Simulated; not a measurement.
# Yb3NdBi2, PBE: a self-consistent calculation at fixed positions

Program: an electronic-structure code (development build), plane waves with its own PAW datasets. The cell is a known structure type with other elements put in, then strained and with its atoms displaced. It was generated, and needn't be a real material.

## Input

Lengths are in Å, energies in eV and positions fractional. Keys for the starting density, mixing and convergence are left out.

```yaml
crystal:
  lattice:
    - [2.462363, 4.433168, -0.009832]
    - [-2.602136, 4.513865, 0.025761]
    - [-0.056694, 0.014648, 8.143112]
  atoms:
    - { symbol: Yb, position: [0.339565, 0.305067, 0.637077] }
    - { symbol: Yb, position: [0.676767, 0.658637, 0.357275] }
    - { symbol: Yb, position: [0.996448, 0.008658, 0.506849] }
    - { symbol: Nd, position: [0.004012, 0.00019, 0.992987] }
    - { symbol: Bi, position: [0.329938, 0.324313, 0.251306] }
    - { symbol: Bi, position: [0.682096, 0.650194, 0.762632] }
kpoints:
  mp_grid: { grid: [4, 4, 3], shift: [0.5, 0.5, 0.0] }
magnetization:
  spin_polarized: false
scf:
  occupations: { method: fermi_dirac }
  lower_state_search: "off"
hamiltonian:
  pseudopotentials: { kind: paw }
  xc: pbe
basis:
  ecutwfc: 420
```

## Result

- Free energy: -73509.8094 eV per cell, -12251.6349 eV per atom (its zero depends on the PAW datasets)
- Energy extrapolated to zero smearing: -73509.3441 eV per cell
- Valence electrons: 116
- k-points at the start of the run: 24
- Spin: not polarised

Electrons near each atom are the smooth valence density's integral over a sphere (radii in Å: Yb 1.40, Nd 1.40, Bi 1.40). The spheres may overlap, only waves up to 11 Å⁻¹ are summed, and the values aren't ionic charges.

| Atom | Electrons |
|---|---|
| Yb 1 | 22.20 |
| Yb 2 | 22.18 |
| Yb 3 | 22.19 |
| Nd 4 | 11.46 |
| Bi 5 | 13.02 |
| Bi 6 | 13.00 |

Long-wave Fourier components of the smooth valence density, as its integral over the cell times exp(-iG·r), in electrons:

| h k l | d, Å | Re | Im |
|---|---|---|---|
| 0 0 1 | 8.143 | -37.9 | 0.97 |
| 1 1 0 | 4.472 | -4.71 | -2.78 |
| 0 1 0 | 4.466 | 0.38 | -4.03 |
| 1 0 0 | 4.347 | 0.05 | 1.55 |
| 0 0 2 | 4.071 | 0.19 | 0.72 |
| 0 1 1 | 3.939 | 8.53 | 6.40 |
| 1 1 1 | 3.925 | -3.64 | 0.72 |
| 1 1 -1 | 3.914 | 9.72 | -0.64 |
| 0 1 -1 | 3.893 | -8.66 | 0.43 |
| 1 0 -1 | 3.852 | -5.98 | -0.79 |
| 1 0 1 | 3.818 | 8.39 | 0.79 |
| 0 1 2 | 3.030 | 4.13 | -5.75 |
| 1 1 2 | 3.015 | 62.4 | 1.01 |
| 1 1 -2 | 3.006 | 7.00 | 0.45 |

This state isn't known to be the ground state.
